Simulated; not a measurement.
# AuNi3, r2SCAN: a self-consistent calculation at fixed positions

Program: an electronic-structure code (development build), plane waves with its own PAW datasets. The cell is a known structure type with other elements put in, then strained and with its atoms displaced. It was generated, and needn't be a real material.

## Input

Lengths are in Å, energies in eV and positions fractional. Keys for the starting density, mixing and convergence are left out.

```yaml
crystal:
  lattice:
    - [3.678607, -0.04364, 0.063182]
    - [-0.04364, 3.63397, 0.001847]
    - [0.063182, 0.001847, 3.739228]
  atoms:
    - { symbol: Au, position: [0.031904, 0.980984, 0.994241] }
    - { symbol: Ni, position: [0.014966, 0.495505, 0.449785] }
    - { symbol: Ni, position: [0.488817, 0.004336, 0.493416] }
    - { symbol: Ni, position: [0.52418, 0.465874, 0.999582] }
kpoints:
  mp_grid: { grid: [5, 5, 5], shift: [0.5, 0.5, 0.5] }
magnetization:
  spin_polarized: false
scf:
  occupations: { method: cold, width: 0.0924 }
  lower_state_search: "off"
hamiltonian:
  pseudopotentials: { kind: paw }
  xc: r2scan
basis:
  ecutwfc: 500
```

## Result

- Free energy: -30698.3053 eV per cell, -7674.5763 eV per atom (its zero depends on the PAW datasets)
- Energy extrapolated to zero smearing: -30698.3073 eV per cell
- Valence electrons: 73
- k-points at the start of the run: 63
- Spin: not polarised

Electrons near each atom are the smooth valence density's integral over a sphere (radii in Å: Au 1.40, Ni 1.38). The spheres may overlap, only waves up to 11 Å⁻¹ are summed, and the values aren't ionic charges.

| Atom | Electrons |
|---|---|
| Au 1 | 18.22 |
| Ni 2 | 17.83 |
| Ni 3 | 17.81 |
| Ni 4 | 17.82 |

Long-wave Fourier components of the smooth valence density, as its integral over the cell times exp(-iG·r), in electrons:

| h k l | d, Å | Re | Im |
|---|---|---|---|
| 0 0 1 | 3.738 | -0.41 | -4.72 |
| 1 0 0 | 3.676 | -1.34 | -2.91 |
| 0 1 0 | 3.633 | -1.00 | -2.36 |
| 1 0 1 | 2.667 | -2.14 | -1.19 |
| 1 -1 0 | 2.616 | -3.66 | -7.46 |
| 0 1 1 | 2.607 | -3.03 | 2.95 |
| 0 1 -1 | 2.603 | -2.71 | -4.54 |
| 1 0 -1 | 2.577 | -1.60 | 4.95 |
| 1 1 0 | 2.554 | -2.56 | 0.27 |
| 1 -1 1 | 2.167 | 40.1 | -2.51 |
| 1 1 1 | 2.133 | 40.5 | 4.03 |
| 1 -1 -1 | 2.120 | 38.4 | -10.7 |
| 1 1 -1 | 2.085 | 39.2 | -4.25 |
| 0 0 2 | 1.869 | 33.9 | 7.16 |

This state isn't known to be the ground state.
